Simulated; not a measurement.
# NaO2Cu3, PBE0: a self-consistent calculation at fixed positions

Program: an electronic-structure code (development build), plane waves with its own PAW datasets. The cell is a known structure type with other elements put in, at an estimated volume. It was generated, and needn't be a real material.

## Input

Lengths are in Å, energies in eV and positions fractional. Keys for the starting density, mixing and convergence are left out.

```yaml
crystal:
  lattice:
    - [2.37374039, 4.11143682, 0.0]
    - [-2.37374039, 4.11143682, 0.0]
    - [0.0, 0.0, 4.92110382]
  atoms:
    - { symbol: Na, position: [0.0, 0.0, 0.5] }
    - { symbol: O, position: [0.3333, 0.3334, 0.19] }
    - { symbol: O, position: [0.6667, 0.6666, 0.81] }
    - { symbol: Cu, position: [0.5, 0.0, 0.0], spin: 1.0 }
    - { symbol: Cu, position: [0.5, 0.5, 0.0], spin: 1.0 }
    - { symbol: Cu, position: [0.0, 0.5, 0.0], spin: 1.0 }
kpoints:
  mp_grid: { grid: [3, 3, 2], shift: [0, 0, 0] }
magnetization:
  spin_polarized: true
scf:
  occupations: { method: cold, width: 0.039 }
hamiltonian:
  pseudopotentials: { kind: paw }
  xc: pbe0
basis:
  ecutwfc: 420
```

## Result

The hybrid ran on the mesh above. Its free energy and density were then corrected to a 5×5×4 mesh, by adding the change that a PBE run showed between the two meshes.

- Free energy: -22490.4484 eV per cell, -3748.4081 eV per atom (its zero depends on the PAW datasets)
- Valence electrons: 78
- k-points at the start of the run: 8
- Spin: collinear, with every site's spin moment under 0.01 μB

Electrons near each atom are the smooth valence density's integral over a sphere (radii in Å: Na 1.40, O 0.95, Cu 1.40). The spheres may overlap, only waves up to 11 Å⁻¹ are summed, and the values aren't ionic charges.

| Atom | Electrons |
|---|---|
| Na 1 | 8.02 |
| O 2 | 6.10 |
| O 3 | 6.10 |
| Cu 4 | 20.44 |
| Cu 5 | 20.44 |
| Cu 6 | 20.44 |

Long-wave Fourier components of the smooth valence density, as its integral over the cell times exp(-iG·r), in electrons:

| h k l | d, Å | Re | Im |
|---|---|---|---|
| 0 0 1 | 4.921 | 47.3 | 0.00 |
| 0 1 0 | 4.111 | -14.2 | 0.00 |
| 1 0 0 | 4.111 | -14.2 | 0.00 |
| 1 1 0 | 4.111 | -14.2 | 0.00 |
| 0 1 1 | 3.155 | -30.7 | 0.00 |
| 0 1 -1 | 3.155 | -15.8 | 0.00 |
| 1 0 1 | 3.155 | -30.7 | 0.00 |
| 1 0 -1 | 3.155 | -15.8 | 0.00 |
| 1 1 1 | 3.155 | -15.8 | 0.00 |
| 1 1 -1 | 3.155 | -30.7 | 0.00 |
| 0 0 2 | 2.461 | 39.9 | 0.00 |
| 1 2 0 | 2.374 | 0.48 | 0.00 |
| 1 -1 0 | 2.374 | 0.48 | 0.00 |
| 2 1 0 | 2.374 | 0.49 | 0.00 |

This state isn't known to be the ground state.
